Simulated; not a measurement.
# C2Cl2H2, HSE06: a self-consistent calculation at fixed positions

Program: an electronic-structure code (development build), plane waves with its own PAW datasets. The system is an isolated atom, molecule or cluster in a periodic box.

## Input

Lengths are in Å, energies in eV and positions fractional. Keys for the starting density, mixing and convergence are left out.

```yaml
crystal:
  lattice:
    - [10.980976, 0.0, 0.0]
    - [0.0, 13.187877, 0.0]
    - [0.0, 0.0, 13.256076]
  atoms:
    - { symbol: C, position: [0.509843871, 0.49399995, 0.517526436] }
    - { symbol: C, position: [0.478978833, 0.46090459, 0.428507867] }
    - { symbol: Cl, position: [0.531430352, 0.418396554, 0.624934471] }
    - { symbol: Cl, position: [0.547226295, 0.622994872, 0.526486418] }
    - { symbol: H, position: [0.452773705, 0.377005128, 0.42944152] }
    - { symbol: H, position: [0.467989808, 0.505517439, 0.375065529] }
kpoints:
  mp_grid: { grid: [1, 1, 1], shift: [0, 0, 0] }
magnetization:
  spin_polarized: true
scf:
  occupations: { method: fermi_dirac }
hamiltonian:
  pseudopotentials: { kind: paw }
  xc: hse06
total_charge: 1
basis:
  ecutwfc: 420
```

## Result

- Free energy: -2685.3283 eV per cell, -447.5547 eV per atom (its zero depends on the PAW datasets)
- Energy extrapolated to zero smearing: -2685.3283 eV per cell
- Valence electrons: 23
- k-points at the start of the run: 1
- Spin: collinear
- Total spin moment of the cell: about 1.0 μB

Electrons near each atom are the smooth valence density's integral over a sphere (radii in Å: C 1.06, Cl 1.28, H 0.66). The spheres may overlap, only waves up to 11 Å⁻¹ are summed, and the values aren't ionic charges. The spin moments are the program's own, from other spheres that don't overlap.

| Atom | Electrons | Spin moment, μB |
|---|---|---|
| C 1 | 4.40 | 0.03 |
| C 2 | 4.67 | 0.07 |
| Cl 3 | 6.23 | 0.08 |
| Cl 4 | 6.23 | 0.11 |
| H 5 | 0.78 | -0.01 |
| H 6 | 1.09 | 0.00 |

Long-wave Fourier components of the smooth valence density, as its integral over the cell times exp(-iG·r), in electrons:

| h k l | d, Å | Re | Im |
|---|---|---|---|
| 0 0 1 | 13.256 | -19.6 | 3.52 |
| 0 1 0 | 13.188 | -19.3 | -0.25 |
| 1 0 0 | 10.981 | -21.4 | 2.46 |
| 0 1 1 | 9.349 | 17.2 | -3.34 |
| 0 1 -1 | 9.349 | 15.5 | 1.98 |
| 1 0 1 | 8.456 | 16.7 | -5.30 |
| 1 0 -1 | 8.456 | 19.9 | 1.10 |
| 1 1 0 | 8.439 | 17.1 | -1.43 |
| 1 -1 0 | 8.439 | 18.9 | -2.15 |
| 1 1 1 | 7.119 | -13.7 | 4.75 |
| 1 1 -1 | 7.119 | -14.8 | -0.69 |
| 1 -1 1 | 7.119 | -14.2 | 3.10 |
| 1 -1 -1 | 7.119 | -18.4 | -1.11 |
| 0 0 2 | 6.628 | 11.6 | -4.42 |

This state isn't known to be the ground state.
